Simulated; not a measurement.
# Rb2F7Au2, r2SCAN: a self-consistent calculation at fixed positions

Program: an electronic-structure code (development build), plane waves with its own PAW datasets. The cell is a crystal's, with a point defect. It was generated, and needn't be a real material.

## Input

Lengths are in Å, energies in eV and positions fractional. Keys for the starting density, mixing and convergence are left out.

```yaml
crystal:
  lattice:
    - [-0.126579, 6.322906, -0.014246]
    - [6.128267, -0.126579, 0.20178]
    - [2.80739, 3.111822, -5.730984]
  atoms:
    - { symbol: Rb, position: [0.245784, 0.229183, 0.514947] }
    - { symbol: Rb, position: [0.750532, 0.754417, 0.512862] }
    - { symbol: F, position: [0.797488, 0.303192, 0.754027] }
    - { symbol: F, position: [0.28364, 0.468718, 0.781849] }
    - { symbol: F, position: [0.93918, 0.787789, 0.768834] }
    - { symbol: F, position: [0.722755, 0.538296, 0.245312] }
    - { symbol: F, position: [0.205725, 0.712548, 0.241848] }
    - { symbol: F, position: [0.037496, 0.224584, 0.234948] }
    - { symbol: F, position: [0.527993, 0.042845, 0.252261] }
    - { symbol: Au, position: [0.487993, 0.988558, 0.024311] }
    - { symbol: Au, position: [0.002627, 0.50109, 0.014336] }
kpoints:
  mp_grid: { grid: [3, 3, 3], shift: [0.0, 0.5, 0.5] }
magnetization:
  spin_polarized: false
scf:
  occupations: { method: fermi_dirac }
  lower_state_search: "off"
hamiltonian:
  pseudopotentials: { kind: paw }
  xc: r2scan
total_charge: -1
basis:
  ecutwfc: 500
```

## Result

- Free energy: -38545.7107 eV per cell, -3504.1555 eV per atom (its zero depends on the PAW datasets)
- Energy extrapolated to zero smearing: -38545.6103 eV per cell
- Valence electrons: 106
- k-points at the start of the run: 14
- Spin: not polarised

Electrons near each atom are the smooth valence density's integral over a sphere (radii in Å: Rb 1.40, F 0.96, Au 1.40). The spheres may overlap, only waves up to 11 Å⁻¹ are summed, and the values aren't ionic charges.

| Atom | Electrons |
|---|---|
| Rb 1 | 7.50 |
| Rb 2 | 7.50 |
| F 3 | 6.67 |
| F 4 | 6.76 |
| F 5 | 6.68 |
| F 6 | 6.76 |
| F 7 | 6.72 |
| F 8 | 6.73 |
| F 9 | 6.81 |
| Au 10 | 18.03 |
| Au 11 | 18.15 |

Long-wave Fourier components of the smooth valence density, as its integral over the cell times exp(-iG·r), in electrons:

| h k l | d, Å | Re | Im |
|---|---|---|---|
| 0 0 1 | 5.815 | 21.8 | -9.47 |
| 0 1 0 | 5.565 | -6.45 | -0.07 |
| 1 0 1 | 5.558 | -1.83 | 4.59 |
| 1 0 0 | 5.546 | 7.43 | 0.70 |
| 0 1 1 | 5.271 | -1.27 | -6.01 |
| 1 -1 0 | 4.486 | -25.6 | -0.82 |
| 1 1 1 | 4.308 | -32.4 | 8.08 |
| 1 -1 1 | 3.641 | -37.1 | 12.5 |
| 1 1 0 | 3.538 | -33.2 | -0.33 |
| 1 -1 -1 | 3.469 | -33.7 | -9.60 |
| 1 1 2 | 3.390 | -42.3 | 3.57 |
| 0 1 -1 | 3.376 | -2.95 | 7.51 |
| 1 0 2 | 3.308 | -5.38 | -2.50 |
| 1 0 -1 | 3.301 | 3.38 | -8.32 |

This state isn't known to be the ground state.
